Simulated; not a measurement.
# Mn3ZnN, PBE: a self-consistent calculation at fixed positions

Program: an electronic-structure code (development build), plane waves with its own PAW datasets. The cell is strained, with displaced atoms. It was generated, and needn't be a real material.

## Input

Lengths are in Å, energies in eV and positions fractional. Keys for the starting density, mixing and convergence are left out.

```yaml
crystal:
  lattice:
    - [3.98151, 0.030456, -0.019248]
    - [0.030456, 4.047707, -0.025033]
    - [-0.019248, -0.025033, 4.014149]
  atoms:
    - { symbol: Mn, position: [0.009973, 0.485997, 0.479269] }
    - { symbol: Mn, position: [0.443621, 0.001613, 0.490919] }
    - { symbol: Mn, position: [0.498911, 0.476005, 0.025039] }
    - { symbol: Zn, position: [0.99585, 0.030179, 0.014645] }
    - { symbol: "N", position: [0.470236, 0.499563, 0.483679] }
kpoints:
  mp_grid: { grid: [5, 5, 5], shift: [0.5, 0.5, 0.5] }
magnetization:
  spin_polarized: false
scf:
  occupations: { method: fermi_dirac, width: 0.0284 }
  lower_state_search: "off"
hamiltonian:
  pseudopotentials: { kind: paw }
  xc: pbe
basis:
  ecutwfc: 420
```

## Result

- Free energy: -15398.5028 eV per cell, -3079.7006 eV per atom (its zero depends on the PAW datasets)
- Energy extrapolated to zero smearing: -15398.4876 eV per cell
- Valence electrons: 62
- k-points at the start of the run: 63
- Spin: not polarised

Electrons near each atom are the smooth valence density's integral over a sphere (radii in Å: Mn 1.40, Zn 1.40, N 1.02). The spheres may overlap, only waves up to 11 Å⁻¹ are summed, and the values aren't ionic charges.

| Atom | Electrons |
|---|---|
| Mn 1 | 14.85 |
| Mn 2 | 14.65 |
| Mn 3 | 14.79 |
| Zn 4 | 11.26 |
| N 5 | 5.08 |

Long-wave Fourier components of the smooth valence density, as its integral over the cell times exp(-iG·r), in electrons:

| h k l | d, Å | Re | Im |
|---|---|---|---|
| 0 1 0 | 4.047 | -6.30 | -4.87 |
| 0 0 1 | 4.014 | -6.33 | -5.48 |
| 1 0 0 | 3.981 | -5.46 | -5.52 |
| 0 1 -1 | 2.868 | 1.73 | -3.98 |
| 1 1 0 | 2.860 | 1.59 | -2.80 |
| 1 0 -1 | 2.840 | 1.09 | 4.48 |
| 0 1 1 | 2.833 | 0.71 | -0.14 |
| 1 -1 0 | 2.817 | 1.70 | -1.16 |
| 1 0 1 | 2.813 | 0.42 | 5.26 |
| 1 1 -1 | 2.346 | 29.7 | 3.49 |
| 1 1 1 | 2.312 | 29.3 | 2.10 |
| 1 -1 1 | 2.308 | 29.0 | 0.90 |
| 1 -1 -1 | 2.304 | 29.0 | 2.27 |
| 0 2 0 | 2.024 | 30.3 | 1.03 |

This state isn't known to be the ground state.
